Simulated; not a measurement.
# LuN, HSE06 with spin-orbit coupling: a self-consistent calculation at fixed positions

Program: an electronic-structure code (development build), plane waves with its own PAW datasets. The cell is strained, with displaced atoms. It was generated, and needn't be a real material.

## Input

Lengths are in Å, energies in eV and positions fractional. Keys for the starting density, mixing and convergence are left out.

```yaml
crystal:
  lattice:
    - [0.006212, 2.363412, 2.240657]
    - [2.353391, -0.024938, 2.271807]
    - [2.352566, 2.393737, -0.024114]
  atoms:
    - { symbol: Lu, position: [0.986106, 0.006142, 0.999643] }
    - { symbol: "N", position: [0.48781, 0.500039, 0.501772] }
kpoints:
  mp_grid: { grid: [4, 4, 4], shift: [0, 0, 0] }
magnetization:
  noncollinear: true
  spin_orbit: true
scf:
  occupations: { method: methfessel_paxton, width: 0.0758 }
hamiltonian:
  pseudopotentials: { kind: paw_fr }
  xc: hse06
basis:
  ecutwfc: 420
```

## Result

The hybrid ran on the mesh above. Its free energy and density were then corrected to a 7×7×7 mesh, by adding the change that a PBE run showed between the two meshes.

- Free energy: -15121.0484 eV per cell, -7560.5242 eV per atom (its zero depends on the PAW datasets)
- Valence electrons: 30
- k-points at the start of the run: 36
- Spin: spinor wavefunctions, with every site's spin moment under 0.01 μB

Electrons near each atom are the smooth valence density's integral over a sphere (radii in Å: Lu 1.40, N 1.02). The spheres may overlap, only waves up to 11 Å⁻¹ are summed, and the values aren't ionic charges.

| Atom | Electrons |
|---|---|
| Lu 1 | 23.22 |
| N 2 | 5.01 |

Long-wave Fourier components of the smooth valence density, as its integral over the cell times exp(-iG·r), in electrons:

| h k l | d, Å | Re | Im |
|---|---|---|---|
| 0 1 0 | 2.718 | 12.9 | -0.63 |
| 0 0 1 | 2.716 | 13.0 | 0.07 |
| 1 1 1 | 2.679 | 12.9 | 0.61 |
| 1 0 0 | 2.670 | 12.8 | 1.15 |
| 1 0 1 | 2.390 | 17.6 | 1.51 |
| 0 1 1 | 2.350 | 17.3 | -0.56 |
| 1 1 0 | 2.268 | 16.7 | 0.89 |
| 1 1 2 | 1.678 | 11.5 | 0.62 |
| 1 -1 0 | 1.674 | 11.4 | 1.38 |
| 0 1 -1 | 1.665 | 11.4 | -0.40 |
| 1 2 1 | 1.634 | 11.1 | 0.20 |
| 1 0 -1 | 1.629 | 11.0 | 0.94 |
| 2 1 1 | 1.626 | 10.9 | 1.52 |
| 1 0 2 | 1.442 | 7.13 | 0.69 |

This state isn't known to be the ground state.
